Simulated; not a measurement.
# NiP, PBE +U: a self-consistent calculation at fixed positions

Program: an electronic-structure code (development build), plane waves with its own PAW datasets. The cell is a known structure type with other elements put in, at an estimated volume. It was generated, and needn't be a real material.

## Input

Lengths are in Å, energies in eV and positions fractional. Keys for the starting density, mixing and convergence are left out.

```yaml
crystal:
  lattice:
    - [0.0, 2.49362701, 2.49362701]
    - [2.49362701, 0.0, 2.49362701]
    - [2.49362701, 2.49362701, 0.0]
  atoms:
    - { symbol: Ni, position: [0.0, 0.0, 0.0], spin: 2.09 }
    - { symbol: P, position: [0.5, 0.5, 0.5] }
kpoints:
  mp_grid: { grid: [6, 6, 6], shift: [0.0, 0.0, 0.0] }
magnetization:
  spin_polarized: true
scf:
  occupations: { method: fermi_dirac }
  lower_state_search: "off"
hamiltonian:
  pseudopotentials: { kind: paw }
  xc: pbe
  hubbard:
    projectors: all-electron-ortho-atomic
    sites: [{ species: Ni, l: d, u_eff: 2.51 }]
basis:
  ecutwfc: 420
```

## Result

- Free energy: -6594.1304 eV per cell, -3297.0652 eV per atom (its zero depends on the PAW datasets)
- Valence electrons: 23
- Spin: collinear
- Total spin moment of the cell: about 0.3 μB

Electrons near each atom are the smooth valence density's integral over a sphere (radii in Å: Ni 1.38, P 1.39). The spheres may overlap, only waves up to 11 Å⁻¹ are summed, and the values aren't ionic charges. The spin moments are the program's own, from other spheres that don't overlap.

| Atom | Electrons | Spin moment, μB |
|---|---|---|
| Ni 1 | 17.61 | 0.30 |
| P 2 | 4.36 | -0.01 |

Eigenvalues of the Hubbard occupation matrices (spin up; spin down):

- Ni 1 3d: 0.83 0.83 0.97 0.97 0.97; 0.69 0.69 0.97 0.97 0.97

Long-wave Fourier components of the smooth valence density, as the integral over the cell of the density times exp(-iG·r), in electrons:

| h k l | d, Å | Re | Im |
|---|---|---|---|
| 0 0 1 | 2.879 | 11.8 | 0.00 |
| 0 1 0 | 2.879 | 11.8 | 0.00 |
| 1 0 0 | 2.879 | 11.8 | 0.00 |
| 1 1 1 | 2.879 | 11.8 | 0.00 |
| 0 1 1 | 2.494 | 13.3 | 0.00 |
| 1 0 1 | 2.494 | 13.3 | 0.00 |
| 1 1 0 | 2.494 | 13.3 | 0.00 |
| 0 1 -1 | 1.763 | 9.41 | 0.00 |
| 1 0 -1 | 1.763 | 9.41 | 0.00 |
| 1 1 2 | 1.763 | 9.41 | 0.00 |
| 1 2 1 | 1.763 | 9.41 | 0.00 |
| 1 -1 0 | 1.763 | 9.41 | 0.00 |
| 2 1 1 | 1.763 | 9.41 | 0.00 |
| 0 1 2 | 1.504 | 8.05 | 0.00 |

This state isn't known to be the ground state.
